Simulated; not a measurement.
# ThAs, r2SCAN: a self-consistent calculation at fixed positions

Program: an electronic-structure code (development build), plane waves with its own PAW datasets. The cell is a known structure type with other elements put in, then strained and with its atoms displaced. It was generated, and needn't be a real material.

## Input

Lengths are in Å, energies in eV and positions fractional. Keys for the starting density, mixing and convergence are left out.

```yaml
crystal:
  lattice:
    - [0.026676, 2.962617, 3.071721]
    - [2.861592, 0.027648, 3.070748]
    - [2.843751, 2.943804, 0.045489]
  atoms:
    - { symbol: Th, position: [0.005474, 0.00586, 0.991076] }
    - { symbol: As, position: [0.508405, 0.514265, 0.493997] }
kpoints:
  mp_grid: { grid: [5, 5, 5], shift: [0.5, 0.5, 0.5] }
magnetization:
  spin_polarized: false
scf:
  occupations: { method: fermi_dirac, width: 0.0401 }
  lower_state_search: "off"
hamiltonian:
  pseudopotentials: { kind: paw }
  xc: r2scan
basis:
  ecutwfc: 500
```

## Result

- Free energy: -18112.1327 eV per cell, -9056.0664 eV per atom (its zero depends on the PAW datasets)
- Energy extrapolated to zero smearing: -18112.1294 eV per cell
- Valence electrons: 27
- k-points at the start of the run: 63
- Spin: not polarised

Electrons near each atom are the smooth valence density's integral over a sphere (radii in Å: Th 1.40, As 1.40). The spheres may overlap, only waves up to 11 Å⁻¹ are summed, and the values aren't ionic charges.

| Atom | Electrons |
|---|---|
| Th 1 | 8.57 |
| As 2 | 14.50 |

Long-wave Fourier components of the smooth valence density, as its integral over the cell times exp(-iG·r), in electrons:

| h k l | d, Å | Re | Im |
|---|---|---|---|
| 1 1 1 | 3.431 | -6.12 | 1.09 |
| 0 1 0 | 3.390 | -6.17 | 0.81 |
| 1 0 0 | 3.389 | -6.20 | 0.42 |
| 0 0 1 | 3.363 | -6.22 | -0.15 |
| 1 1 0 | 3.048 | 14.1 | -1.74 |
| 1 0 1 | 2.939 | 13.6 | -0.07 |
| 0 1 1 | 2.839 | 13.0 | -0.44 |
| 2 1 1 | 2.132 | 8.94 | -1.27 |
| 0 1 -1 | 2.099 | 8.75 | -1.08 |
| 1 2 1 | 2.093 | 8.61 | -1.51 |
| 1 0 -1 | 2.062 | 8.51 | -0.77 |
| 1 1 2 | 2.045 | 8.40 | -0.44 |
| 1 -1 0 | 2.039 | 8.37 | 0.27 |
| 2 2 1 | 1.836 | -5.65 | 1.53 |

This state isn't known to be the ground state.
